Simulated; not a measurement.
# As2In2O9Cs2, a composed functional: a self-consistent calculation at fixed positions

Program: an electronic-structure code (development build), plane waves with its own PAW datasets. The cell is a known structure type with other elements put in, at an estimated volume. It was generated, and needn't be a real material.

## Input

Lengths are in Å, energies in eV and positions fractional. Keys for the starting density, mixing and convergence are left out.

```yaml
crystal:
  lattice:
    - [7.418558, 0.0, 0.0]
    - [-0.761886, 8.379864, 0.0]
    - [-1.615903, -1.681562, 4.597346]
  atoms:
    - { symbol: As, position: [0.8555, 0.2769, 0.1248] }
    - { symbol: As, position: [0.1445, 0.7231, 0.8752] }
    - { symbol: In, position: [0.7241, 0.4694, 0.6738] }
    - { symbol: In, position: [0.2759, 0.5306, 0.3262] }
    - { symbol: O, position: [0.79, 0.2812, 0.436] }
    - { symbol: O, position: [0.21, 0.7188, 0.564] }
    - { symbol: O, position: [0.772, 0.1098, 0.878] }
    - { symbol: O, position: [0.228, 0.8902, 0.122] }
    - { symbol: O, position: [0.762, 0.432, 0.041] }
    - { symbol: O, position: [0.238, 0.568, 0.959] }
    - { symbol: O, position: [0.913, 0.6721, 0.792] }
    - { symbol: O, position: [0.087, 0.3279, 0.208] }
    - { symbol: O, position: [0.5, 0.5, 0.5] }
    - { symbol: Cs, position: [0.7033, 0.8477, 0.2835] }
    - { symbol: Cs, position: [0.2967, 0.1523, 0.7165] }
kpoints:
  mp_grid: { grid: [3, 3, 4], shift: [0.0, 0.5, 0.5] }
magnetization:
  spin_polarized: false
scf:
  occupations: { method: fermi_dirac }
  lower_state_search: "off"
hamiltonian:
  pseudopotentials: { kind: paw }
  xc: { exchange: r2scan, correlation: pbe }
basis:
  ecutwfc: 500
```

## Result

- Free energy: -37436.2828 eV per cell, -2495.7522 eV per atom (its zero depends on the PAW datasets)
- Energy extrapolated to zero smearing: -37436.2828 eV per cell
- Valence electrons: 128
- k-points at the start of the run: 18
- Spin: not polarised

Electrons near each atom are the smooth valence density's integral over a sphere (radii in Å: As 1.40, In 1.40, O 0.95, Cs 1.40). The spheres may overlap, only waves up to 11 Å⁻¹ are summed, and the values aren't ionic charges.

| Atom | Electrons |
|---|---|
| As 1 | 17.84 |
| As 2 | 17.84 |
| In 3 | 12.93 |
| In 4 | 12.93 |
| O 5 | 5.83 |
| O 6 | 5.83 |
| O 7 | 6.04 |
| O 8 | 6.04 |
| O 9 | 5.97 |
| O 10 | 5.97 |
| O 11 | 6.01 |
| O 12 | 6.01 |
| O 13 | 6.14 |
| Cs 14 | 6.68 |
| Cs 15 | 6.68 |

Long-wave Fourier components of the smooth valence density, as its integral over the cell times exp(-iG·r), in electrons:

| h k l | d, Å | Re | Im |
|---|---|---|---|
| 0 1 0 | 7.870 | -34.2 | 0.00 |
| 1 0 0 | 6.899 | 18.2 | 0.00 |
| 1 -1 0 | 5.802 | -32.0 | 0.00 |
| 0 1 -1 | 4.742 | 22.0 | 0.00 |
| 1 1 0 | 4.735 | 30.8 | 0.00 |
| 1 0 -1 | 4.675 | 19.8 | 0.00 |
| 0 0 1 | 4.597 | 11.4 | 0.00 |
| 1 1 -1 | 4.456 | 10.7 | 0.00 |
| 0 2 0 | 3.935 | -8.79 | 0.00 |
| 1 -2 0 | 3.761 | -9.34 | 0.00 |
| 1 -1 -1 | 3.690 | -49.4 | 0.00 |
| 0 2 -1 | 3.678 | -37.1 | 0.00 |
| 1 -1 1 | 3.523 | 11.5 | 0.00 |
| 0 1 1 | 3.483 | -7.92 | 0.00 |

This state isn't known to be the ground state.
